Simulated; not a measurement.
# La6I6Ru2, a composed functional +U: a self-consistent calculation at fixed positions

Program: an electronic-structure code (development build), plane waves with its own PAW datasets. The cell is strained, with displaced atoms. It was generated, and needn't be a real material.

## Input

Lengths are in Å, energies in eV and positions fractional. Keys for the starting density, mixing and convergence are left out.

```yaml
crystal:
  lattice:
    - [9.12752588, 0.00065233, -0.01999794]
    - [0.0003035, 4.27900905, 0.00177036]
    - [-0.75495702, 0.00502812, 12.16005719]
  atoms:
    - { symbol: La, position: [0.08960602, 0.26088719, 0.89352795] }
    - { symbol: La, position: [0.89311913, 0.79239875, 0.10154445] }
    - { symbol: La, position: [0.12489932, 0.26307232, 0.34440136] }
    - { symbol: La, position: [0.89630437, 0.76850281, 0.67532786] }
    - { symbol: La, position: [0.32265913, 0.74049329, 0.10154376] }
    - { symbol: La, position: [0.68086465, 0.21511593, 0.88301145] }
    - { symbol: I, position: [0.39609241, 0.75568164, 0.86804414] }
    - { symbol: I, position: [0.61054132, 0.27388768, 0.14122212] }
    - { symbol: I, position: [0.36343892, 0.76637383, 0.38656695] }
    - { symbol: I, position: [0.61857674, 0.21319516, 0.61262596] }
    - { symbol: I, position: [0.13665767, 0.25723218, 0.62114766] }
    - { symbol: I, position: [0.85858904, 0.74924054, 0.39262032] }
    - { symbol: Ru, position: [0.11623665, 0.24142624, 0.13453406], spin: 2.0 }
    - { symbol: Ru, position: [0.90781359, 0.75066566, 0.87596512], spin: 2.0 }
kpoints:
  mp_grid: { grid: [2, 4, 2], shift: [0.0, 0.0, 0.5] }
magnetization:
  spin_polarized: true
scf:
  occupations: { method: methfessel_paxton, width: 0.1611 }
hamiltonian:
  pseudopotentials: { kind: paw }
  xc: { exchange: { pbe: 0.48, b88: 0.52 }, correlation: lyp }
  hubbard:
    projectors: all-electron-ortho-atomic
    sites: [{ species: Ru, l: d, u_eff: 3.4 }]
basis:
  ecutwfc: 420
```

## Result

- Free energy: -94441.8510 eV per cell, -6745.8465 eV per atom (its zero depends on the PAW datasets)
- Energy extrapolated to zero smearing: -94441.8535 eV per cell
- Valence electrons: 200
- k-points at the start of the run: 8
- Spin: collinear, with every site's spin moment under 0.01 μB

Electrons near each atom are the smooth valence density's integral over a sphere (radii in Å: La 1.40, I 1.40, Ru 1.40). The spheres may overlap, only waves up to 11 Å⁻¹ are summed, and the values aren't ionic charges.

| Atom | Electrons |
|---|---|
| La 1 | 8.43 |
| La 2 | 8.35 |
| La 3 | 8.38 |
| La 4 | 8.47 |
| La 5 | 8.31 |
| La 6 | 8.27 |
| I 7 | 15.23 |
| I 8 | 15.19 |
| I 9 | 15.20 |
| I 10 | 15.15 |
| I 11 | 15.21 |
| I 12 | 15.17 |
| Ru 13 | 15.50 |
| Ru 14 | 15.73 |

Long-wave Fourier components of the smooth valence density, as its integral over the cell times exp(-iG·r), in electrons:

| h k l | d, Å | Re | Im |
|---|---|---|---|
| 0 0 1 | 12.158 | 15.0 | 1.33 |
| 1 0 0 | 9.109 | 19.4 | -2.23 |
| 1 0 -1 | 7.525 | 12.5 | -1.71 |
| 1 0 1 | 7.075 | -10.6 | 2.55 |
| 0 0 2 | 6.079 | 2.18 | 1.47 |
| 1 0 -2 | 5.213 | -5.08 | -1.71 |
| 1 0 2 | 4.913 | 0.82 | 2.47 |
| 2 0 0 | 4.554 | 4.70 | -1.01 |
| 2 0 -1 | 4.358 | 9.04 | -5.95 |
| 0 1 0 | 4.279 | 5.37 | 0.36 |
| 2 0 1 | 4.178 | 8.13 | 8.78 |
| 0 0 3 | 4.053 | -10.9 | -1.23 |
| 0 1 1 | 4.037 | -1.26 | 4.35 |
| 0 1 -1 | 4.035 | -1.78 | -1.54 |

This state isn't known to be the ground state.
